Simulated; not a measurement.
# BPr, r2SCAN: a self-consistent calculation at fixed positions

Program: an electronic-structure code (development build), plane waves with its own PAW datasets. The cell is a known structure type with other elements put in, at an estimated volume. It was generated, and needn't be a real material.

## Input

Lengths are in Å, energies in eV and positions fractional. Keys for the starting density, mixing and convergence are left out.

```yaml
crystal:
  lattice:
    - [3.453806, 0.0, 0.0]
    - [0.0, 3.453806, 0.0]
    - [0.0, 0.0, 3.453806]
  atoms:
    - { symbol: B, position: [0.5, 0.5, 0.5] }
    - { symbol: Pr, position: [0.0, 0.0, 0.0] }
kpoints:
  mp_grid: { grid: [5, 5, 5], shift: [0.5, 0.5, 0.5] }
magnetization:
  spin_polarized: false
scf:
  occupations: { method: fermi_dirac, width: 0.0609 }
hamiltonian:
  pseudopotentials: { kind: paw }
  xc: r2scan
basis:
  ecutwfc: 500
```

## Result

- Free energy: -7103.2783 eV per cell, -3551.6392 eV per atom (its zero depends on the PAW datasets)
- Energy extrapolated to zero smearing: -7103.2141 eV per cell
- Valence electrons: 16
- k-points at the start of the run: 63 (the crystal's symmetry wasn't imposed)
- Spin: not polarised

Electrons near each atom are the smooth valence density's integral over a sphere (radii in Å: B 1.15, Pr 1.40). The spheres may overlap, only waves up to 11 Å⁻¹ are summed, and the values aren't ionic charges.

| Atom | Electrons |
|---|---|
| B 1 | 2.33 |
| Pr 2 | 10.39 |

Long-wave Fourier components of the smooth valence density, as its integral over the cell times exp(-iG·r), in electrons:

| h k l | d, Å | Re | Im |
|---|---|---|---|
| 0 0 1 | 3.454 | 4.93 | 0.00 |
| 0 1 0 | 3.454 | 4.93 | 0.00 |
| 1 0 0 | 3.454 | 4.93 | 0.00 |
| 0 1 1 | 2.442 | 4.72 | 0.00 |
| 0 1 -1 | 2.442 | 4.72 | 0.00 |
| 1 0 1 | 2.442 | 4.72 | 0.00 |
| 1 0 -1 | 2.442 | 4.72 | 0.00 |
| 1 1 0 | 2.442 | 4.72 | 0.00 |
| 1 -1 0 | 2.442 | 4.72 | 0.00 |
| 1 1 1 | 1.994 | 2.16 | 0.00 |
| 1 1 -1 | 1.994 | 2.16 | 0.00 |
| 1 -1 1 | 1.994 | 2.16 | 0.00 |
| 1 -1 -1 | 1.994 | 2.16 | 0.00 |
| 0 0 2 | 1.727 | 1.44 | 0.00 |

This state isn't known to be the ground state.
